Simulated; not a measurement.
# B2Ru3Er, PBE: a self-consistent calculation at fixed positions

Program: an electronic-structure code (development build), plane waves with its own PAW datasets. The cell is strained, with displaced atoms. It was generated, and needn't be a real material.

## Input

Lengths are in Å, energies in eV and positions fractional. Keys for the starting density, mixing and convergence are left out.

```yaml
crystal:
  lattice:
    - [2.829124, 4.788233, 0.028212]
    - [-2.739195, 4.736312, -0.065705]
    - [0.051829, -0.011946, 3.037204]
  atoms:
    - { symbol: B, position: [0.3613, 0.338781, 0.991408] }
    - { symbol: B, position: [0.648788, 0.675394, 0.014509] }
    - { symbol: Ru, position: [0.524251, 0.49526, 0.485595] }
    - { symbol: Ru, position: [0.497342, 0.996773, 0.495835] }
    - { symbol: Ru, position: [0.975895, 0.498491, 0.51384] }
    - { symbol: Er, position: [0.997118, 0.013641, 0.969456] }
kpoints:
  mp_grid: { grid: [4, 4, 6], shift: [0.0, 0.5, 0.0] }
magnetization:
  spin_polarized: false
scf:
  occupations: { method: fermi_dirac }
  lower_state_search: "off"
hamiltonian:
  pseudopotentials: { kind: paw }
  xc: pbe
basis:
  ecutwfc: 420
```

## Result

- Free energy: -30035.7419 eV per cell, -5005.9570 eV per atom (its zero depends on the PAW datasets)
- Energy extrapolated to zero smearing: -30035.4309 eV per cell
- Valence electrons: 76
- k-points at the start of the run: 48
- Spin: not polarised

Electrons near each atom are the smooth valence density's integral over a sphere (radii in Å: B 1.15, Ru 1.40, Er 1.40). The spheres may overlap, only waves up to 11 Å⁻¹ are summed, and the values aren't ionic charges.

| Atom | Electrons |
|---|---|
| B 1 | 2.97 |
| B 2 | 3.33 |
| Ru 3 | 15.66 |
| Ru 4 | 15.48 |
| Ru 5 | 15.36 |
| Er 6 | 20.08 |

Long-wave Fourier components of the smooth valence density, as its integral over the cell times exp(-iG·r), in electrons:

| h k l | d, Å | Re | Im |
|---|---|---|---|
| 1 0 0 | 4.845 | 2.52 | 4.17 |
| 0 1 0 | 4.766 | 3.05 | -1.70 |
| 1 1 0 | 4.761 | 3.62 | -5.27 |
| 0 0 1 | 3.036 | -12.0 | 2.45 |
| 1 -1 0 | 2.783 | 6.93 | -1.41 |
| 2 1 0 | 2.780 | 7.72 | -0.81 |
| 1 2 0 | 2.735 | 6.74 | -0.56 |
| 1 0 1 | 2.602 | 20.0 | 2.13 |
| 0 1 -1 | 2.600 | 19.7 | -3.21 |
| 1 1 -1 | 2.570 | 20.1 | 0.55 |
| 1 1 1 | 2.550 | 20.0 | 3.06 |
| 1 0 -1 | 2.544 | 19.4 | -6.19 |
| 0 1 1 | 2.523 | 19.9 | 1.42 |
| 2 0 0 | 2.422 | 34.0 | 0.75 |

This state isn't known to be the ground state.
